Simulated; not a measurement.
# Ba3P2O8, a composed functional: a self-consistent calculation at fixed positions

Program: an electronic-structure code (development build), plane waves with its own PAW datasets. The cell is a known structure type with other elements put in, then strained and with its atoms displaced. It was generated, and needn't be a real material.

## Input

Lengths are in Å, energies in eV and positions fractional. Keys for the starting density, mixing and convergence are left out.

```yaml
crystal:
  lattice:
    - [2.832304, 4.96164, 0.014525]
    - [-2.867046, 4.981699, -0.059465]
    - [0.102084, -3.34618, 6.811915]
  atoms:
    - { symbol: Ba, position: [0.957927, 0.01766, 0.981681] }
    - { symbol: Ba, position: [0.189915, 0.209797, 0.602169] }
    - { symbol: Ba, position: [0.775354, 0.825967, 0.383055] }
    - { symbol: P, position: [0.395529, 0.410777, 0.234781] }
    - { symbol: P, position: [0.586112, 0.594956, 0.786526] }
    - { symbol: O, position: [0.278003, 0.742173, 0.290965] }
    - { symbol: O, position: [0.284061, 0.280759, 0.302282] }
    - { symbol: O, position: [0.762675, 0.282919, 0.312149] }
    - { symbol: O, position: [0.72675, 0.224562, 0.691135] }
    - { symbol: O, position: [0.233634, 0.71742, 0.672253] }
    - { symbol: O, position: [0.731267, 0.708625, 0.678312] }
    - { symbol: O, position: [0.332047, 0.334888, 0.985551] }
    - { symbol: O, position: [0.666801, 0.687353, 0.032668] }
kpoints:
  mp_grid: { grid: [4, 4, 3], shift: [0.5, 0.5, 0.5] }
magnetization:
  spin_polarized: false
scf:
  occupations: { method: fermi_dirac, width: 0.0289 }
  lower_state_search: "off"
hamiltonian:
  pseudopotentials: { kind: paw }
  xc: { exchange: r2scan, correlation: pbesol }
basis:
  ecutwfc: 500
```

## Result

- Free energy: -24021.9179 eV per cell, -1847.8398 eV per atom (its zero depends on the PAW datasets)
- Energy extrapolated to zero smearing: -24021.9179 eV per cell
- Valence electrons: 88
- k-points at the start of the run: 24
- Spin: not polarised

Electrons near each atom are the smooth valence density's integral over a sphere (radii in Å: Ba 1.40, P 1.39, O 0.95). The spheres may overlap, only waves up to 11 Å⁻¹ are summed, and the values aren't ionic charges.

| Atom | Electrons |
|---|---|
| Ba 1 | 7.38 |
| Ba 2 | 7.40 |
| Ba 3 | 7.44 |
| P 4 | 8.08 |
| P 5 | 6.31 |
| O 6 | 5.87 |
| O 7 | 5.97 |
| O 8 | 5.75 |
| O 9 | 5.75 |
| O 10 | 5.72 |
| O 11 | 5.70 |
| O 12 | 5.76 |
| O 13 | 5.76 |

Long-wave Fourier components of the smooth valence density, as the integral over the cell of the density times exp(-iG·r), in electrons:

| h k l | d, Å | Re | Im |
|---|---|---|---|
| 0 0 1 | 6.795 | -4.45 | -1.14 |
| 1 1 -1 | 4.840 | -3.07 | -0.17 |
| 1 0 0 | 4.811 | -3.63 | 1.79 |
| 0 1 0 | 4.788 | -3.38 | -0.83 |
| 0 1 -1 | 4.507 | 2.41 | -0.92 |
| 1 1 0 | 4.452 | 3.42 | 2.65 |
| 1 0 -1 | 4.406 | 2.83 | -1.47 |
| 1 0 1 | 3.576 | -7.25 | 2.46 |
| 1 1 -2 | 3.575 | -5.42 | -1.63 |
| 0 1 1 | 3.506 | -5.25 | 0.76 |
| 0 0 2 | 3.397 | -9.36 | -1.78 |
| 0 1 -2 | 3.192 | 2.00 | -1.83 |
| 1 1 1 | 3.139 | 3.52 | 1.23 |
| 1 0 -2 | 3.114 | 4.38 | 0.82 |

This state isn't known to be the ground state.
